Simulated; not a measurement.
# Cl6Y2, PBE: a self-consistent calculation at fixed positions

Program: an electronic-structure code (development build), plane waves with its own PAW datasets. The cell is strained, with displaced atoms. It was generated, and needn't be a real material.

## Input

Lengths are in Å, energies in eV and positions fractional. Keys for the starting density, mixing and convergence are left out.

```yaml
crystal:
  lattice:
    - [3.644439, 6.040535, -0.03818]
    - [3.495783, -5.954379, 0.013136]
    - [2.403095, 0.054574, -6.310655]
  atoms:
    - { symbol: Cl, position: [0.230686, 0.237008, 0.757342] }
    - { symbol: Cl, position: [0.757542, 0.812711, 0.248486] }
    - { symbol: "Y", position: [0.122329, 0.80594, 0.033637] }
    - { symbol: "Y", position: [0.793996, 0.173007, 0.017636] }
    - { symbol: Cl, position: [0.377081, 0.005881, 0.225337] }
    - { symbol: Cl, position: [0.985198, 0.62931, 0.696812] }
    - { symbol: Cl, position: [0.577467, 0.954557, 0.82135] }
    - { symbol: Cl, position: [0.103833, 0.422413, 0.199882] }
kpoints:
  mp_grid: { grid: [3, 3, 3], shift: [0.0, 0.5, 0.0] }
magnetization:
  spin_polarized: false
scf:
  occupations: { method: fermi_dirac }
  lower_state_search: "off"
hamiltonian:
  pseudopotentials: { kind: paw }
  xc: pbe
basis:
  ecutwfc: 420
```

## Result

- Free energy: -14191.0465 eV per cell, -1773.8808 eV per atom (its zero depends on the PAW datasets)
- Energy extrapolated to zero smearing: -14191.0465 eV per cell
- Valence electrons: 64
- k-points at the start of the run: 14
- Spin: not polarised

Electrons near each atom are the smooth valence density's integral over a sphere (radii in Å: Cl 1.28, Y 1.40). The spheres may overlap, only waves up to 11 Å⁻¹ are summed, and the values aren't ionic charges.

| Atom | Electrons |
|---|---|
| Cl 1 | 6.16 |
| Cl 2 | 6.25 |
| Y 3 | 8.76 |
| Y 4 | 8.87 |
| Cl 5 | 6.33 |
| Cl 6 | 6.16 |
| Cl 7 | 6.31 |
| Cl 8 | 6.23 |

Long-wave Fourier components of the smooth valence density, as its integral over the cell times exp(-iG·r), in electrons:

| h k l | d, Å | Re | Im |
|---|---|---|---|
| 0 0 1 | 6.302 | 20.9 | -3.09 |
| 1 -1 0 | 5.996 | -12.5 | 1.02 |
| 1 0 0 | 5.874 | 10.5 | -2.24 |
| 0 1 0 | 5.776 | 11.8 | 2.92 |
| 1 0 1 | 5.210 | 5.39 | 0.83 |
| 0 1 1 | 5.111 | 12.9 | -3.72 |
| 1 -1 1 | 4.362 | -7.33 | 3.08 |
| 1 -1 -1 | 4.326 | -11.6 | 1.57 |
| 1 0 -1 | 3.740 | 2.96 | 1.37 |
| 0 1 -1 | 3.726 | 4.68 | 0.85 |
| 1 1 1 | 3.512 | 6.09 | 1.29 |
| 2 -1 0 | 3.458 | -11.5 | -4.57 |
| 1 -2 0 | 3.398 | -14.0 | 0.03 |
| 1 1 0 | 3.331 | -10.7 | 6.08 |

This state isn't known to be the ground state.
